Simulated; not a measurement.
# Sn8Lu8Pd16, r2SCAN: a self-consistent calculation at fixed positions

Program: an electronic-structure code (development build), plane waves with its own PAW datasets. The cell is a slab in vacuum. It was generated, and needn't be a real material.

## Input

Lengths are in Å, energies in eV and positions fractional. Keys for the starting density, mixing and convergence are left out.

```yaml
crystal:
  lattice:
    - [4.821182, 0.0, 0.0]
    - [2.602781, -4.170496, 0.0]
    - [0.0, 0.0, 46.92280369]
  atoms:
    - { symbol: Sn, position: [0.556201, 0.528539, 0.1811486] }
    - { symbol: Sn, position: [0.968028, 0.824983, 0.26348068] }
    - { symbol: Sn, position: [0.372574, 0.11271, 0.34630143] }
    - { symbol: Sn, position: [0.805904, 0.386339, 0.4276489] }
    - { symbol: Sn, position: [0.188256, 0.692798, 0.50921709] }
    - { symbol: Sn, position: [0.596333, 0.97917, 0.59329222] }
    - { symbol: Sn, position: [0.017579, 0.261445, 0.67463152] }
    - { symbol: Sn, position: [0.427348, 0.550098, 0.7571489] }
    - { symbol: Lu, position: [0.267934, 0.175276, 0.22289096] }
    - { symbol: Lu, position: [0.672462, 0.468283, 0.30466716] }
    - { symbol: Lu, position: [0.087422, 0.745894, 0.38640974] }
    - { symbol: Lu, position: [0.496567, 0.04781, 0.46950299] }
    - { symbol: Lu, position: [0.907436, 0.333962, 0.55111569] }
    - { symbol: Lu, position: [0.318992, 0.617578, 0.63491378] }
    - { symbol: Lu, position: [0.722659, 0.910372, 0.71645836] }
    - { symbol: Lu, position: [0.12553, 0.204943, 0.79864874] }
    - { symbol: Pd, position: [0.618748, 0.499965, 0.24298917] }
    - { symbol: Pd, position: [0.018022, 0.788852, 0.32516593] }
    - { symbol: Pd, position: [0.438039, 0.081577, 0.40769966] }
    - { symbol: Pd, position: [0.85845, 0.363707, 0.49022702] }
    - { symbol: Pd, position: [0.249881, 0.656263, 0.57212221] }
    - { symbol: Pd, position: [0.670045, 0.932431, 0.65473677] }
    - { symbol: Pd, position: [0.078916, 0.232609, 0.73670371] }
    - { symbol: Pd, position: [0.495561, 0.520229, 0.81885141] }
    - { symbol: Pd, position: [0.906517, 0.873326, 0.20291174] }
    - { symbol: Pd, position: [0.32335, 0.140226, 0.28259155] }
    - { symbol: Pd, position: [0.723906, 0.437251, 0.36629064] }
    - { symbol: Pd, position: [0.1289, 0.742427, 0.44920041] }
    - { symbol: Pd, position: [0.547578, 0.999151, 0.53177773] }
    - { symbol: Pd, position: [0.950804, 0.293131, 0.61299622] }
    - { symbol: Pd, position: [0.379362, 0.580111, 0.69583423] }
    - { symbol: Pd, position: [0.781616, 0.875215, 0.77860594] }
kpoints:
  mp_grid: { grid: [5, 4, 1], shift: [0.5, 0.5, 0.0] }
magnetization:
  spin_polarized: false
scf:
  occupations: { method: gaussian, width: 0.0181 }
  lower_state_search: "off"
hamiltonian:
  pseudopotentials: { kind: paw }
  xc: r2scan
efield:
  axis: 3
  dipole_correction: true
basis:
  ecutwfc: 500
```

## Result

- Free energy: -278054.2118 eV per cell, -8689.1941 eV per atom (its zero depends on the PAW datasets)
- Energy extrapolated to zero smearing: -278054.2105 eV per cell
- Valence electrons: 600
- k-points at the start of the run: 10
- Spin: not polarised

Electrons near each atom are the smooth valence density's integral over a sphere (radii in Å: Sn 1.40, Lu 1.40, Pd 1.40). The spheres may overlap, only waves up to 11 Å⁻¹ are summed, and the values aren't ionic charges.

| Atom | Electrons |
|---|---|
| Sn 1 | 12.11 |
| Sn 2 | 12.28 |
| Sn 3 | 12.27 |
| Sn 4 | 12.27 |
| Sn 5 | 12.28 |
| Sn 6 | 12.27 |
| Sn 7 | 12.28 |
| Sn 8 | 12.26 |
| Lu 9 | 22.87 |
| Lu 10 | 22.87 |
| Lu 11 | 22.89 |
| Lu 12 | 22.89 |
| Lu 13 | 22.88 |
| Lu 14 | 22.89 |
| Lu 15 | 22.88 |
| Lu 16 | 22.79 |
| Pd 17 | 17.34 |
| Pd 18 | 17.34 |
| Pd 19 | 17.34 |
| Pd 20 | 17.35 |
| Pd 21 | 17.31 |
| Pd 22 | 17.35 |
| Pd 23 | 17.34 |
| Pd 24 | 17.18 |
| Pd 25 | 17.27 |
| Pd 26 | 17.34 |
| Pd 27 | 17.35 |
| Pd 28 | 17.34 |
| Pd 29 | 17.34 |
| Pd 30 | 17.34 |
| Pd 31 | 17.35 |
| Pd 32 | 17.28 |

Long-wave Fourier components of the smooth valence density, as its integral over the cell times exp(-iG·r), in electrons:

| h k l | d, Å | Re | Im |
|---|---|---|---|
| 0 0 1 | 46.923 | -255 | 4.43 |
| 0 0 2 | 23.461 | -122 | 4.57 |
| 0 0 3 | 15.641 | 7.57 | 0.00 |
| 0 0 4 | 11.731 | 67.6 | -5.08 |
| 0 0 5 | 9.385 | 45.3 | -6.28 |
| 0 0 6 | 7.821 | -7.62 | 0.47 |
| 0 0 7 | 6.703 | -42.1 | 10.3 |
| 0 0 8 | 5.865 | -25.6 | 6.29 |
| 0 0 9 | 5.214 | 8.89 | -6.14 |
| 0 0 10 | 4.692 | 32.5 | -12.9 |
| 0 0 11 | 4.266 | 31.7 | -17.0 |
| 1 1 0 | 4.256 | 4.90 | -9.66 |
| 1 1 1 | 4.239 | 6.16 | -7.12 |
| 1 1 -1 | 4.239 | 1.55 | -0.34 |

This state isn't known to be the ground state.
